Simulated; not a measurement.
# Cl8SbI3, a composed functional: a self-consistent calculation at fixed positions

Program: an electronic-structure code (development build), plane waves with its own PAW datasets. The cell is a known structure type with other elements put in, then strained and with its atoms displaced. It was generated, and needn't be a real material.

## Input

Lengths are in Å, energies in eV and positions fractional. Keys for the starting density, mixing and convergence are left out.

```yaml
crystal:
  lattice:
    - [7.21902, -0.013071, 0.000893]
    - [1.113779, 7.167486, -0.005185]
    - [0.95834, 0.122083, 7.722476]
  atoms:
    - { symbol: Cl, position: [0.714358, 0.616912, 0.44537] }
    - { symbol: Cl, position: [0.286711, 0.283499, 0.55277] }
    - { symbol: Cl, position: [0.850649, 0.233523, 0.515031] }
    - { symbol: Cl, position: [0.175624, 0.784515, 0.521581] }
    - { symbol: Cl, position: [0.496993, 0.248616, 0.908481] }
    - { symbol: Cl, position: [0.52143, 0.750725, 0.067534] }
    - { symbol: Sb, position: [0.996535, 0.514759, 0.522798] }
    - { symbol: I, position: [0.645472, 0.202853, 0.16122] }
    - { symbol: I, position: [0.345118, 0.797604, 0.841355] }
    - { symbol: I, position: [0.994989, 0.992743, 0.002316] }
    - { symbol: Cl, position: [0.094618, 0.472772, 0.14333] }
    - { symbol: Cl, position: [0.886863, 0.501121, 0.823214] }
kpoints:
  mp_grid: { grid: [3, 3, 3], shift: [0.0, 0.5, 0.5] }
magnetization:
  spin_polarized: false
scf:
  occupations: { method: fermi_dirac }
  lower_state_search: "off"
hamiltonian:
  pseudopotentials: { kind: paw }
  xc: { exchange: r2scan, correlation: pbe }
basis:
  ecutwfc: 500
```

## Result

- Free energy: -37754.6082 eV per cell, -3146.2174 eV per atom (its zero depends on the PAW datasets)
- Energy extrapolated to zero smearing: -37754.6025 eV per cell
- Valence electrons: 122
- k-points at the start of the run: 14
- Spin: not polarised

Electrons near each atom are the smooth valence density's integral over a sphere (radii in Å: Cl 1.28, Sb 1.40, I 1.40). The spheres may overlap, only waves up to 11 Å⁻¹ are summed, and the values aren't ionic charges.

| Atom | Electrons |
|---|---|
| Cl 1 | 6.33 |
| Cl 2 | 6.17 |
| Cl 3 | 6.25 |
| Cl 4 | 6.17 |
| Cl 5 | 6.17 |
| Cl 6 | 6.24 |
| Sb 7 | 13.01 |
| I 8 | 14.94 |
| I 9 | 15.00 |
| I 10 | 14.97 |
| Cl 11 | 6.11 |
| Cl 12 | 6.22 |

Long-wave Fourier components of the smooth valence density, as its integral over the cell times exp(-iG·r), in electrons:

| h k l | d, Å | Re | Im |
|---|---|---|---|
| 0 0 1 | 7.722 | 12.1 | 4.40 |
| 0 1 0 | 7.169 | -5.30 | -1.33 |
| 1 0 0 | 7.084 | 12.0 | 0.94 |
| 1 0 1 | 5.562 | 2.37 | 2.58 |
| 1 1 0 | 5.462 | 10.8 | -2.86 |
| 0 1 1 | 5.294 | 12.3 | 0.19 |
| 0 1 -1 | 5.214 | 42.3 | 2.73 |
| 1 0 -1 | 4.935 | -31.1 | -1.65 |
| 1 -1 0 | 4.701 | -28.3 | -4.90 |
| 1 1 1 | 4.695 | 40.0 | 3.06 |
| 1 1 -1 | 4.256 | 9.01 | 3.75 |
| 1 -1 1 | 4.145 | 8.76 | 1.09 |
| 1 -1 -1 | 3.897 | 3.63 | 6.99 |
| 0 0 2 | 3.861 | 28.7 | -5.33 |

This state isn't known to be the ground state.
